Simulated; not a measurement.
# N2Ir4F2, a composed functional: a self-consistent calculation at fixed positions

Program: an electronic-structure code (development build), plane waves with its own PAW datasets. The cell is disordered. It was generated, and needn't be a real material.

## Input

Lengths are in Å, energies in eV and positions fractional. Keys for the starting density, mixing and convergence are left out.

```yaml
crystal:
  lattice:
    - [3.973416, 0.502425, 0.098872]
    - [-0.445291, 4.962437, 0.351889]
    - [0.471441, 0.647736, 4.586342]
  atoms:
    - { symbol: "N", position: [0.859431, 0.183618, 0.385785] }
    - { symbol: "N", position: [0.37372, 0.560993, 0.559296] }
    - { symbol: Ir, position: [0.865039, 0.741606, 0.554806] }
    - { symbol: Ir, position: [0.435132, 0.879445, 0.160789] }
    - { symbol: Ir, position: [0.133276, 0.470079, 0.020583] }
    - { symbol: Ir, position: [0.343894, 0.118175, 0.620918] }
    - { symbol: F, position: [0.868319, 0.004766, 0.860177] }
    - { symbol: F, position: [0.866373, 0.310893, 0.689751] }
kpoints:
  mp_grid: { grid: [5, 4, 4], shift: [0.0, 0.5, 0.0] }
magnetization:
  spin_polarized: false
scf:
  occupations: { method: fermi_dirac }
  lower_state_search: "off"
hamiltonian:
  pseudopotentials: { kind: paw }
  xc:
    exchange: { pbe: { weight: 1.0, kappa: 0.499, mu: 0.1227 } }
    correlation: pbe
basis:
  ecutwfc: 420
```

## Result

- Free energy: -49441.2731 eV per cell, -6180.1591 eV per atom (its zero depends on the PAW datasets)
- Energy extrapolated to zero smearing: -49441.1622 eV per cell
- Valence electrons: 92
- k-points at the start of the run: 40
- Spin: not polarised

Electrons near each atom are the smooth valence density's integral over a sphere (radii in Å: N 1.02, Ir 1.40, F 0.96). The spheres may overlap, only waves up to 11 Å⁻¹ are summed, and the values aren't ionic charges.

| Atom | Electrons |
|---|---|
| N 1 | 4.69 |
| N 2 | 4.75 |
| Ir 3 | 16.14 |
| Ir 4 | 16.01 |
| Ir 5 | 15.85 |
| Ir 6 | 16.17 |
| F 7 | 6.89 |
| F 8 | 6.90 |

Long-wave Fourier components of the smooth valence density, as its integral over the cell times exp(-iG·r), in electrons:

| h k l | d, Å | Re | Im |
|---|---|---|---|
| 0 1 0 | 4.895 | 7.52 | 2.99 |
| 0 0 1 | 4.520 | -6.96 | 9.76 |
| 1 0 0 | 3.965 | 5.86 | -6.01 |
| 0 1 1 | 3.700 | 4.41 | 0.20 |
| 1 0 1 | 3.207 | -4.22 | -0.18 |
| 1 1 0 | 3.096 | -17.5 | 0.24 |
| 1 -1 0 | 3.066 | -7.64 | 6.75 |
| 0 1 -1 | 3.038 | -14.0 | -0.15 |
| 1 1 1 | 2.884 | -5.87 | -0.07 |
| 1 0 -1 | 2.796 | 6.27 | -17.0 |
| 1 -1 -1 | 2.557 | -18.4 | 7.99 |
| 1 -1 1 | 2.519 | -3.90 | 26.1 |
| 0 2 0 | 2.447 | 2.12 | 1.25 |
| 0 2 1 | 2.353 | 25.7 | 13.3 |

This state isn't known to be the ground state.
